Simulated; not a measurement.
# Se4Na2Fe2, r2SCAN with spin-orbit coupling: a self-consistent calculation at fixed positions

Program: an electronic-structure code (development build), plane waves with its own PAW datasets. The cell is a known structure type with other elements put in, then strained and with its atoms displaced. It was generated, and needn't be a real material.

## Input

Lengths are in Å, energies in eV and positions fractional. Keys for the starting density, mixing and convergence are left out.

```yaml
crystal:
  lattice:
    - [0.0034, 0.017932, 5.696148]
    - [6.484227, 0.009971, 0.003935]
    - [3.249053, 5.651218, -2.828125]
  atoms:
    - { symbol: Se, position: [0.845495, 0.114198, 0.19361] }
    - { symbol: Se, position: [0.639372, 0.916339, 0.770812] }
    - { symbol: Se, position: [0.101657, 0.33004, 0.758291] }
    - { symbol: Se, position: [0.344259, 0.697979, 0.205587] }
    - { symbol: Na, position: [0.2784, 0.710055, 0.584011] }
    - { symbol: Na, position: [0.711231, 0.320982, 0.427093] }
    - { symbol: Fe, position: [0.996228, 0.005987, 0.993022] }
    - { symbol: Fe, position: [0.482343, 0.975527, 0.995713] }
kpoints:
  mp_grid: { grid: [4, 3, 3], shift: [0.5, 0.5, 0.5] }
magnetization:
  noncollinear: true
  spin_orbit: true
scf:
  occupations: { method: fermi_dirac }
hamiltonian:
  pseudopotentials: { kind: paw_fr }
  xc: r2scan
basis:
  ecutwfc: 500
```

## Result

- Free energy: -33847.9237 eV per cell, -4230.9905 eV per atom (its zero depends on the PAW datasets)
- Energy extrapolated to zero smearing: -33847.7772 eV per cell
- Valence electrons: 114
- k-points at the start of the run: 18
- Spin: spinor wavefunctions, with every site's spin moment under 0.01 μB

Electrons near each atom are the smooth valence density's integral over a sphere (radii in Å: Se 1.40, Na 1.40, Fe 1.40). The spheres may overlap, only waves up to 11 Å⁻¹ are summed, and the values aren't ionic charges.

| Atom | Electrons |
|---|---|
| Se 1 | 15.09 |
| Se 2 | 15.18 |
| Se 3 | 15.15 |
| Se 4 | 15.33 |
| Na 5 | 8.33 |
| Na 6 | 8.43 |
| Fe 7 | 16.06 |
| Fe 8 | 15.91 |

Long-wave Fourier components of the smooth valence density, as its integral over the cell times exp(-iG·r), in electrons:

| h k l | d, Å | Re | Im |
|---|---|---|---|
| 0 0 1 | 5.655 | 26.1 | 2.85 |
| 0 1 1 | 5.633 | 39.3 | 3.37 |
| 0 1 0 | 5.618 | 34.6 | 0.92 |
| 1 0 0 | 5.100 | -0.76 | 1.00 |
| 1 0 -1 | 5.074 | -1.68 | -2.41 |
| 1 1 0 | 4.282 | 16.2 | -5.78 |
| 1 -1 -1 | 4.277 | 15.4 | 4.70 |
| 1 1 1 | 3.425 | -6.71 | -44.7 |
| 1 -1 0 | 3.416 | -20.6 | 44.1 |
| 1 -1 -2 | 3.407 | -13.3 | -45.6 |
| 1 1 -1 | 3.403 | -6.54 | 40.4 |
| 0 1 2 | 3.264 | 24.3 | 0.91 |
| 0 1 -1 | 3.255 | 28.9 | 0.87 |
| 0 2 1 | 3.242 | -2.08 | 3.20 |

A later search on this cell and these settings reached a state 354 meV per atom lower, so the state above isn't the ground state.
